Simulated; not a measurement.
# Li4S2O8, r2SCAN: a self-consistent calculation at fixed positions

Program: an electronic-structure code (development build), plane waves with its own PAW datasets. The cell matches entry 1544345 of the Crystallography Open Database, at 0.985 times its volume per atom.

## Input

Lengths are in Å, energies in eV and positions fractional. Keys for the starting density, mixing and convergence are left out.

```yaml
crystal:
  lattice:
    - [2.659541, 3.94677, 0.0]
    - [2.659541, -3.94677, 0.0]
    - [0.0, 0.0, -5.99974]
  atoms:
    - { symbol: Li, position: [0.5, 0.5, 0.0] }
    - { symbol: Li, position: [0.5, 0.5, 0.5] }
    - { symbol: Li, position: [0.195, 0.805, 0.75] }
    - { symbol: Li, position: [0.805, 0.195, 0.25] }
    - { symbol: S, position: [0.857, 0.143, 0.75] }
    - { symbol: S, position: [0.143, 0.857, 0.25] }
    - { symbol: O, position: [0.246, 0.754, 0.4425] }
    - { symbol: O, position: [0.754, 0.246, 0.9425] }
    - { symbol: O, position: [0.754, 0.246, 0.5575] }
    - { symbol: O, position: [0.246, 0.754, 0.0575] }
    - { symbol: O, position: [0.7354, 0.8134, 0.75] }
    - { symbol: O, position: [0.2646, 0.1866, 0.25] }
    - { symbol: O, position: [0.8134, 0.7354, 0.25] }
    - { symbol: O, position: [0.1866, 0.2646, 0.75] }
kpoints:
  mp_grid: { grid: [4, 4, 3], shift: [0.5, 0.5, 0.0] }
magnetization:
  spin_polarized: false
scf:
  occupations: { method: fermi_dirac }
  lower_state_search: "off"
hamiltonian:
  pseudopotentials: { kind: paw }
  xc: r2scan
basis:
  ecutwfc: 500
```

## Result

- Free energy: -7187.3758 eV per cell, -513.3840 eV per atom (its zero depends on the PAW datasets)
- Energy extrapolated to zero smearing: -7187.3758 eV per cell
- Valence electrons: 72
- k-points at the start of the run: 12
- Spin: not polarised

Electrons near each atom are the smooth valence density's integral over a sphere (radii in Å: Li 1.40, S 1.32, O 0.95). The spheres may overlap, only waves up to 11 Å⁻¹ are summed, and the values aren't ionic charges.

| Atom | Electrons |
|---|---|
| Li 1 | 3.31 |
| Li 2 | 3.31 |
| Li 3 | 3.42 |
| Li 4 | 3.42 |
| S 5 | 11.19 |
| S 6 | 11.19 |
| O 7 | 6.13 |
| O 8 | 6.13 |
| O 9 | 6.13 |
| O 10 | 6.13 |
| O 11 | 6.05 |
| O 12 | 6.05 |
| O 13 | 6.05 |
| O 14 | 6.05 |

Long-wave Fourier components of the smooth valence density, as the integral over the cell of the density times exp(-iG·r), in electrons:

| h k l | d, Å | Re | Im |
|---|---|---|---|
| 0 1 0 | 4.411 | 5.26 | 0.00 |
| 1 0 0 | 4.411 | 5.26 | 0.00 |
| 1 -1 0 | 3.947 | -2.90 | 0.00 |
| 0 1 1 | 3.554 | 8.46 | 0.00 |
| 0 1 -1 | 3.554 | -8.46 | 0.00 |
| 1 0 1 | 3.554 | -8.46 | 0.00 |
| 1 0 -1 | 3.554 | 8.46 | 0.00 |
| 1 -1 1 | 3.297 | -11.8 | 0.00 |
| 1 -1 -1 | 3.297 | 11.8 | 0.00 |
| 0 0 2 | 3.000 | -8.69 | 0.00 |
| 1 1 0 | 2.659 | 11.2 | 0.00 |
| 0 1 2 | 2.481 | -8.47 | 0.00 |
| 0 1 -2 | 2.481 | -8.47 | 0.00 |
| 1 0 2 | 2.481 | -8.47 | 0.00 |

This state isn't known to be the ground state.
